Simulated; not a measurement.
# S4GaInCd, PBE with spin-orbit coupling: a self-consistent calculation at fixed positions

Program: an electronic-structure code (development build), plane waves with its own PAW datasets. The cell matches entry 1538374 of the Crystallography Open Database, at 1.046 times its volume per atom.

## Input

Lengths are in Å, energies in eV and positions fractional. Keys for the starting density, mixing and convergence are left out.

```yaml
crystal:
  lattice:
    - [3.974375, 0.0, 0.0]
    - [-1.987188, 3.44191, 0.0]
    - [0.0, 0.0, 12.917988]
  atoms:
    - { symbol: S, position: [0.0, 0.0, 0.342] }
    - { symbol: S, position: [0.3333, 0.6667, 0.102] }
    - { symbol: Ga, position: [0.3333, 0.6667, 0.286] }
    - { symbol: In, position: [0.3333, 0.6667, 0.804] }
    - { symbol: Cd, position: [0.0, 0.0, 0.537] }
    - { symbol: S, position: [0.6667, 0.3333, 0.923] }
    - { symbol: S, position: [0.3333, 0.6667, 0.611] }
kpoints:
  mp_grid: { grid: [5, 5, 2], shift: [0.0, 0.0, 0.0] }
magnetization:
  noncollinear: true
  spin_orbit: true
scf:
  occupations: { method: fermi_dirac }
hamiltonian:
  pseudopotentials: { kind: paw_fr }
  xc: pbe
basis:
  ecutwfc: 420
```

## Result

- Free energy: -21249.5107 eV per cell, -3035.6444 eV per atom (its zero depends on the PAW datasets)
- Energy extrapolated to zero smearing: -21249.4426 eV per cell
- Valence electrons: 70
- k-points at the start of the run: 18
- Spin: spinor wavefunctions, with every site's spin moment under 0.01 μB

Electrons near each atom are the smooth valence density's integral over a sphere (radii in Å: S 1.32, Ga 1.40, In 1.40, Cd 1.40). The spheres may overlap, only waves up to 11 Å⁻¹ are summed, and the values aren't ionic charges.

| Atom | Electrons |
|---|---|
| S 1 | 5.38 |
| S 2 | 4.99 |
| Ga 3 | 12.00 |
| In 4 | 11.33 |
| Cd 5 | 18.84 |
| S 6 | 5.03 |
| S 7 | 5.44 |

Long-wave Fourier components of the smooth valence density, as the integral over the cell of the density times exp(-iG·r), in electrons:

| h k l | d, Å | Re | Im |
|---|---|---|---|
| 0 0 1 | 12.918 | -15.3 | 2.02 |
| 0 0 2 | 6.459 | 0.09 | 2.84 |
| 0 0 3 | 4.306 | -9.08 | 16.5 |
| 1 -1 0 | 3.442 | 4.03 | 18.4 |
| 1 0 0 | 3.442 | 4.05 | -18.4 |
| 0 1 0 | 3.442 | 4.05 | 18.4 |
| 1 -1 1 | 3.326 | -14.8 | -1.14 |
| 1 -1 -1 | 3.326 | -19.7 | -2.47 |
| 1 0 1 | 3.326 | -19.7 | 2.47 |
| 1 0 -1 | 3.326 | -14.8 | 1.14 |
| 0 1 1 | 3.326 | -14.8 | -1.14 |
| 0 1 -1 | 3.326 | -19.7 | -2.47 |
| 0 0 4 | 3.229 | 7.27 | -28.5 |
| 1 -1 2 | 3.038 | 15.6 | -18.9 |

This state isn't known to be the ground state.
